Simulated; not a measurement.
# Ir2Na4F8, a composed functional: a self-consistent calculation at fixed positions

Program: an electronic-structure code (development build), plane waves with its own PAW datasets. The cell is a known structure type with other elements put in, then strained and with its atoms displaced. It was generated, and needn't be a real material.

## Input

Lengths are in Å, energies in eV and positions fractional. Keys for the starting density, mixing and convergence are left out.

```yaml
crystal:
  lattice:
    - [3.258487, 0.007421, 0.070935]
    - [0.021165, 9.952133, -0.081874]
    - [-0.154261, -0.049136, 5.695895]
  atoms:
    - { symbol: Ir, position: [0.975626, 0.997779, 0.994636] }
    - { symbol: Ir, position: [0.99703, 0.495029, 0.504206] }
    - { symbol: Na, position: [0.494483, 0.174822, 0.459257] }
    - { symbol: Na, position: [0.465107, 0.70287, 0.089114] }
    - { symbol: Na, position: [0.47991, 0.811626, 0.613535] }
    - { symbol: Na, position: [0.503429, 0.319492, 0.924066] }
    - { symbol: F, position: [0.559933, 0.431643, 0.280213] }
    - { symbol: F, position: [0.421503, 0.945734, 0.251091] }
    - { symbol: F, position: [0.455198, 0.551782, 0.740557] }
    - { symbol: F, position: [0.542993, 0.060809, 0.746248] }
    - { symbol: F, position: [0.048844, 0.192053, 0.113413] }
    - { symbol: F, position: [0.974416, 0.708813, 0.369407] }
    - { symbol: F, position: [0.93747, 0.814453, 0.885721] }
    - { symbol: F, position: [0.067847, 0.301409, 0.628486] }
kpoints:
  mp_grid: { grid: [6, 2, 3], shift: [0.5, 0.5, 0.0] }
magnetization:
  spin_polarized: false
scf:
  occupations: { method: fermi_dirac, width: 0.0213 }
  lower_state_search: "off"
hamiltonian:
  pseudopotentials: { kind: paw }
  xc: { exchange: r2scan, correlation: pbe }
basis:
  ecutwfc: 500
```

## Result

- Free energy: -36329.7805 eV per cell, -2594.9843 eV per atom (its zero depends on the PAW datasets)
- Energy extrapolated to zero smearing: -36329.7732 eV per cell
- Valence electrons: 126
- k-points at the start of the run: 18
- Spin: not polarised

Electrons near each atom are the smooth valence density's integral over a sphere (radii in Å: Ir 1.40, Na 1.40, F 0.96). The spheres may overlap, only waves up to 11 Å⁻¹ are summed, and the values aren't ionic charges.

| Atom | Electrons |
|---|---|
| Ir 1 | 15.96 |
| Ir 2 | 15.80 |
| Na 3 | 8.52 |
| Na 4 | 8.36 |
| Na 5 | 8.37 |
| Na 6 | 8.36 |
| F 7 | 6.76 |
| F 8 | 6.72 |
| F 9 | 6.75 |
| F 10 | 6.75 |
| F 11 | 6.77 |
| F 12 | 6.74 |
| F 13 | 6.85 |
| F 14 | 6.77 |

Long-wave Fourier components of the smooth valence density, as its integral over the cell times exp(-iG·r), in electrons:

| h k l | d, Å | Re | Im |
|---|---|---|---|
| 0 1 0 | 9.951 | 2.39 | -0.47 |
| 0 0 1 | 5.697 | -0.86 | 3.50 |
| 0 1 -1 | 4.981 | 22.6 | 1.89 |
| 0 2 0 | 4.976 | 4.69 | 3.63 |
| 0 1 1 | 4.909 | 26.0 | 2.43 |
| 0 2 -1 | 3.779 | 1.68 | 1.48 |
| 0 2 1 | 3.717 | -5.61 | 2.81 |
| 0 3 0 | 3.317 | -2.27 | -6.11 |
| 1 0 0 | 3.259 | -5.85 | -2.32 |
| 1 1 0 | 3.101 | -1.66 | 1.10 |
| 1 -1 0 | 3.094 | 1.84 | -0.02 |
| 0 3 -1 | 2.888 | 30.4 | 5.98 |
| 0 0 2 | 2.849 | 11.8 | -2.49 |
| 0 3 1 | 2.846 | 23.7 | -1.79 |

This state isn't known to be the ground state.
